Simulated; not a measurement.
# Br2Yb2O2, r2SCAN +U: a self-consistent calculation at fixed positions

Program: an electronic-structure code (development build), plane waves with its own PAW datasets. The cell matches entry 1542172 of the Crystallography Open Database, at 1.000 times its volume per atom.

## Input

Lengths are in Å, energies in eV and positions fractional. Keys for the starting density, mixing and convergence are left out.

```yaml
crystal:
  lattice:
    - [3.78507611, 0.0, 0.0]
    - [0.0, 3.78507611, 0.0]
    - [0.0, 0.0, 8.30982571]
  atoms:
    - { symbol: Br, position: [0.0, 0.5, 0.67] }
    - { symbol: Br, position: [0.5, 0.0, 0.33] }
    - { symbol: Yb, position: [0.0, 0.5, 0.133] }
    - { symbol: Yb, position: [0.5, 0.0, 0.867] }
    - { symbol: O, position: [0.0, 0.0, 0.0] }
    - { symbol: O, position: [0.5, 0.5, 0.0] }
kpoints:
  mp_grid: { grid: [5, 5, 2], shift: [0.5, 0.5, 0.0] }
magnetization:
  spin_polarized: true
scf:
  occupations: { method: fermi_dirac }
hamiltonian:
  pseudopotentials: { kind: paw }
  xc: r2scan
  hubbard:
    projectors: all-electron-ortho-atomic
    sites: [{ species: Yb, l: f, u_eff: 5.67 }]
basis:
  ecutwfc: 500
```

## Result

- Free energy: -34345.9412 eV per cell, -5724.3235 eV per atom (its zero depends on the PAW datasets)
- Energy extrapolated to zero smearing: -34345.9412 eV per cell
- Valence electrons: 74
- k-points at the start of the run: 12
- Spin: collinear
- Total spin moment of the cell: about 2.0 μB

Electrons near each atom are the smooth valence density's integral over a sphere (radii in Å: Br 1.40, Yb 1.40, O 0.95). The spheres may overlap, only waves up to 11 Å⁻¹ are summed, and the values aren't ionic charges. The spin moments are the program's own, from other spheres that don't overlap.

| Atom | Electrons | Spin moment, μB |
|---|---|---|
| Br 1 | 6.14 | 0.00 |
| Br 2 | 6.14 | 0.00 |
| Yb 3 | 22.03 | 0.99 |
| Yb 4 | 22.03 | 0.99 |
| O 5 | 5.84 | 0.00 |
| O 6 | 5.84 | 0.00 |

Long-wave Fourier components of the smooth valence density, as its integral over the cell times exp(-iG·r), in electrons:

| h k l | d, Å | Re | Im |
|---|---|---|---|
| 0 0 1 | 8.310 | 35.7 | 0.00 |
| 0 0 2 | 4.155 | 2.18 | 0.00 |
| 0 1 1 | 3.445 | 0.00 | 19.5 |
| 0 1 -1 | 3.445 | 0.00 | -19.5 |
| 1 0 1 | 3.445 | 0.00 | -19.5 |
| 1 0 -1 | 3.445 | 0.00 | 19.5 |
| 0 1 2 | 2.798 | 0.00 | 35.2 |
| 0 1 -2 | 2.798 | 0.00 | -35.2 |
| 1 0 2 | 2.798 | 0.00 | -35.2 |
| 1 0 -2 | 2.798 | 0.00 | 35.2 |
| 0 0 3 | 2.770 | -11.5 | 0.00 |
| 1 1 0 | 2.676 | -26.2 | 0.00 |
| 1 -1 0 | 2.676 | -26.2 | 0.00 |
| 1 1 1 | 2.548 | -9.56 | 0.00 |

This state isn't known to be the ground state.
